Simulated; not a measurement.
# Sn3Sc3Ni6, PBE: a self-consistent calculation at fixed positions

Program: an electronic-structure code (development build), plane waves with its own PAW datasets. The cell is a slab in vacuum. It was generated, and needn't be a real material.

## Input

Lengths are in Å, energies in eV and positions fractional. Keys for the starting density, mixing and convergence are left out.

```yaml
crystal:
  lattice:
    - [4.336401, 0.0, 0.0]
    - [-0.074, -5.937806, 0.0]
    - [0.0, 0.0, 21.42941816]
  atoms:
    - { symbol: Sn, position: [0.252288, 0.23259, 0.40613712] }
    - { symbol: Sn, position: [0.665979, 0.74688, 0.50012179] }
    - { symbol: Sn, position: [0.182707, 0.252403, 0.60111674] }
    - { symbol: Sc, position: [0.225022, 0.766146, 0.404869] }
    - { symbol: Sc, position: [0.732746, 0.240231, 0.50184179] }
    - { symbol: Sc, position: [0.181094, 0.739307, 0.60203136] }
    - { symbol: Ni, position: [0.730195, 0.479675, 0.39665099] }
    - { symbol: Ni, position: [0.196639, 0.98177, 0.49793362] }
    - { symbol: Ni, position: [0.724077, 0.493377, 0.60331576] }
    - { symbol: Ni, position: [0.719822, 0.00535, 0.40083124] }
    - { symbol: Ni, position: [0.224565, 0.503898, 0.50039523] }
    - { symbol: Ni, position: [0.661255, 0.96888, 0.60334901] }
kpoints:
  mp_grid: { grid: [4, 3, 1], shift: [0.0, 0.0, 0.0] }
magnetization:
  spin_polarized: false
scf:
  occupations: { method: fermi_dirac }
  lower_state_search: "off"
hamiltonian:
  pseudopotentials: { kind: paw }
  xc: pbe
efield:
  axis: 3
  dipole_correction: true
  amplitude: 0.231
basis:
  ecutwfc: 420
```

## Result

- Free energy: -59519.1135 eV per cell, -4959.9261 eV per atom (its zero depends on the PAW datasets)
- Energy extrapolated to zero smearing: -59518.9779 eV per cell
- Valence electrons: 183
- k-points at the start of the run: 7
- Spin: not polarised

Electrons near each atom are the smooth valence density's integral over a sphere (radii in Å: Sn 1.40, Sc 1.40, Ni 1.38). The spheres may overlap, only waves up to 11 Å⁻¹ are summed, and the values aren't ionic charges.

| Atom | Electrons |
|---|---|
| Sn 1 | 12.65 |
| Sn 2 | 12.71 |
| Sn 3 | 12.49 |
| Sc 4 | 9.88 |
| Sc 5 | 9.96 |
| Sc 6 | 9.82 |
| Ni 7 | 17.56 |
| Ni 8 | 18.07 |
| Ni 9 | 17.69 |
| Ni 10 | 17.76 |
| Ni 11 | 18.00 |
| Ni 12 | 17.63 |

Long-wave Fourier components of the smooth valence density, as its integral over the cell times exp(-iG·r), in electrons:

| h k l | d, Å | Re | Im |
|---|---|---|---|
| 0 0 1 | 21.429 | -158 | 1.16 |
| 0 0 2 | 10.715 | 94.3 | -0.82 |
| 0 0 3 | 7.143 | -20.5 | -1.40 |
| 0 1 0 | 5.938 | 1.51 | -0.62 |
| 0 1 1 | 5.722 | -4.42 | -2.29 |
| 0 1 -1 | 5.722 | 1.32 | 1.48 |
| 0 0 4 | 5.357 | -33.4 | 4.44 |
| 0 1 2 | 5.194 | 6.10 | 6.33 |
| 0 1 -2 | 5.194 | -2.99 | -0.44 |
| 0 1 3 | 4.566 | -5.59 | -9.95 |
| 0 1 -3 | 4.566 | 3.12 | -1.57 |
| 1 0 0 | 4.336 | -5.45 | 11.2 |
| 0 0 5 | 4.286 | 49.2 | -6.47 |
| 1 0 1 | 4.250 | 4.42 | -5.51 |

This state isn't known to be the ground state.
